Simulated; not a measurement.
# Se2Tm2, PBE +U: a self-consistent calculation at fixed positions

Program: an electronic-structure code (development build), plane waves with its own PAW datasets. The cell is strained, with displaced atoms. It was generated, and needn't be a real material.

## Input

Lengths are in Å, energies in eV and positions fractional. Keys for the starting density, mixing and convergence are left out.

```yaml
crystal:
  lattice:
    - [-2.959916, 5.890717, 2.909327]
    - [2.937388, 0.002759, 2.881283]
    - [2.954762, 2.950089, -0.014615]
  atoms:
    - { symbol: Se, position: [0.993211, 0.995228, 0.014655] }
    - { symbol: Se, position: [0.501777, 0.500884, 0.008771] }
    - { symbol: Tm, position: [0.249707, 0.744145, 0.517219], spin: 2.0 }
    - { symbol: Tm, position: [0.762809, 0.268467, 0.489461], spin: -2.0 }
kpoints:
  mp_grid: { grid: [3, 5, 5], shift: [0.5, 0.0, 0.5] }
magnetization:
  spin_polarized: true
scf:
  occupations: { method: methfessel_paxton, width: 0.0144 }
hamiltonian:
  pseudopotentials: { kind: paw }
  xc: pbe
  hubbard:
    projectors: all-electron-ortho-atomic
    sites: [{ species: Tm, l: f, u_eff: 2.95 }]
basis:
  ecutwfc: 420
```

## Result

- Free energy: -36768.3968 eV per cell, -9192.0992 eV per atom (its zero depends on the PAW datasets)
- Energy extrapolated to zero smearing: -36768.3968 eV per cell
- Valence electrons: 78
- k-points at the start of the run: 38
- Spin: collinear
- Total spin moment of the cell: about 0.0 μB

Electrons near each atom are the smooth valence density's integral over a sphere (radii in Å: Se 1.40, Tm 1.40). The spheres may overlap, only waves up to 11 Å⁻¹ are summed, and the values aren't ionic charges. The spin moments are the program's own, from other spheres that don't overlap.

| Atom | Electrons | Spin moment, μB |
|---|---|---|
| Se 1 | 15.22 | 0.00 |
| Se 2 | 15.17 | 0.00 |
| Tm 3 | 20.92 | 1.04 |
| Tm 4 | 20.95 | -1.05 |

Long-wave Fourier components of the smooth valence density, as the integral over the cell of the density times exp(-iG·r), in electrons:

| h k l | d, Å | Re | Im |
|---|---|---|---|
| 1 0 0 | 6.786 | 1.69 | 0.73 |
| 1 0 1 | 3.554 | 1.60 | 0.11 |
| 0 1 1 | 3.545 | -0.37 | 0.01 |
| 0 1 0 | 3.494 | -2.63 | 0.53 |
| 0 0 1 | 3.398 | -10.2 | -1.04 |
| 2 0 0 | 3.393 | -10.1 | 3.41 |
| 1 1 1 | 3.376 | -10.1 | 2.30 |
| 1 -1 0 | 3.371 | -10.2 | 0.07 |
| 1 -1 -1 | 2.952 | 53.0 | 2.34 |
| 2 0 1 | 2.947 | 52.9 | -4.03 |
| 1 1 0 | 2.896 | 52.1 | -1.83 |
| 1 0 -1 | 2.697 | -3.91 | 0.99 |
| 2 -1 0 | 2.697 | -0.19 | 0.74 |
| 2 1 1 | 2.678 | -2.07 | 1.37 |

This state isn't known to be the ground state. An open f shell has many self-consistent states, and a run often ends in a higher one.
